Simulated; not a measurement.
# ReHg6, RPBE: a self-consistent calculation at fixed positions

Program: an electronic-structure code (development build), plane waves with its own PAW datasets. The cell is a known structure type with other elements put in, at an estimated volume. It was generated, and needn't be a real material.

## Input

Lengths are in Å, energies in eV and positions fractional. Keys for the starting density, mixing and convergence are left out.

```yaml
crystal:
  lattice:
    - [3.0562611, 5.29359637, 0.0]
    - [-3.0562611, 5.29359637, 0.0]
    - [-3.0562611, 1.76452909, 5.58239543]
  atoms:
    - { symbol: Re, position: [0.0, 0.0, 0.0] }
    - { symbol: Hg, position: [0.375, 0.84, 0.24] }
    - { symbol: Hg, position: [0.785, 0.135, 0.24] }
    - { symbol: Hg, position: [0.08, 0.545, 0.24] }
    - { symbol: Hg, position: [0.625, 0.16, 0.76] }
    - { symbol: Hg, position: [0.215, 0.865, 0.76] }
    - { symbol: Hg, position: [0.92, 0.455, 0.76] }
kpoints:
  mp_grid: { grid: [4, 4, 3], shift: [0.0, 0.5, 0.0] }
magnetization:
  spin_polarized: false
scf:
  occupations: { method: gaussian, width: 0.016 }
  lower_state_search: "off"
hamiltonian:
  pseudopotentials: { kind: paw }
  xc: rpbe
basis:
  ecutwfc: 420
```

## Result

- Free energy: -93836.1418 eV per cell, -13405.1631 eV per atom (its zero depends on the PAW datasets)
- Energy extrapolated to zero smearing: -93836.1409 eV per cell
- Valence electrons: 135
- k-points at the start of the run: 24
- Spin: not polarised

Electrons near each atom are the smooth valence density's integral over a sphere (radii in Å: Re 1.40, Hg 1.40). The spheres may overlap, only waves up to 11 Å⁻¹ are summed, and the values aren't ionic charges.

| Atom | Electrons |
|---|---|
| Re 1 | 15.50 |
| Hg 2 | 18.86 |
| Hg 3 | 18.86 |
| Hg 4 | 18.87 |
| Hg 5 | 18.86 |
| Hg 6 | 18.86 |
| Hg 7 | 18.87 |

Long-wave Fourier components of the smooth valence density, as its integral over the cell times exp(-iG·r), in electrons:

| h k l | d, Å | Re | Im |
|---|---|---|---|
| 0 0 1 | 5.582 | 19.1 | 0.00 |
| 0 1 1 | 5.047 | 25.0 | 0.00 |
| 1 1 0 | 5.047 | 25.0 | 0.00 |
| 1 0 0 | 5.047 | 25.0 | 0.00 |
| 1 1 1 | 4.474 | 18.9 | 0.00 |
| 0 1 0 | 4.474 | 18.9 | 0.00 |
| 1 0 -1 | 4.474 | 18.9 | 0.00 |
| 0 1 2 | 3.284 | 3.97 | 0.00 |
| 1 1 -1 | 3.284 | 3.97 | 0.00 |
| 1 0 1 | 3.284 | 3.97 | 0.00 |
| 1 2 1 | 3.056 | -27.1 | 0.00 |
| 2 1 0 | 3.056 | -27.0 | 0.00 |
| 1 -1 -1 | 3.056 | -27.1 | 0.00 |
| 0 1 -1 | 2.830 | -0.84 | 0.00 |

This state isn't known to be the ground state.
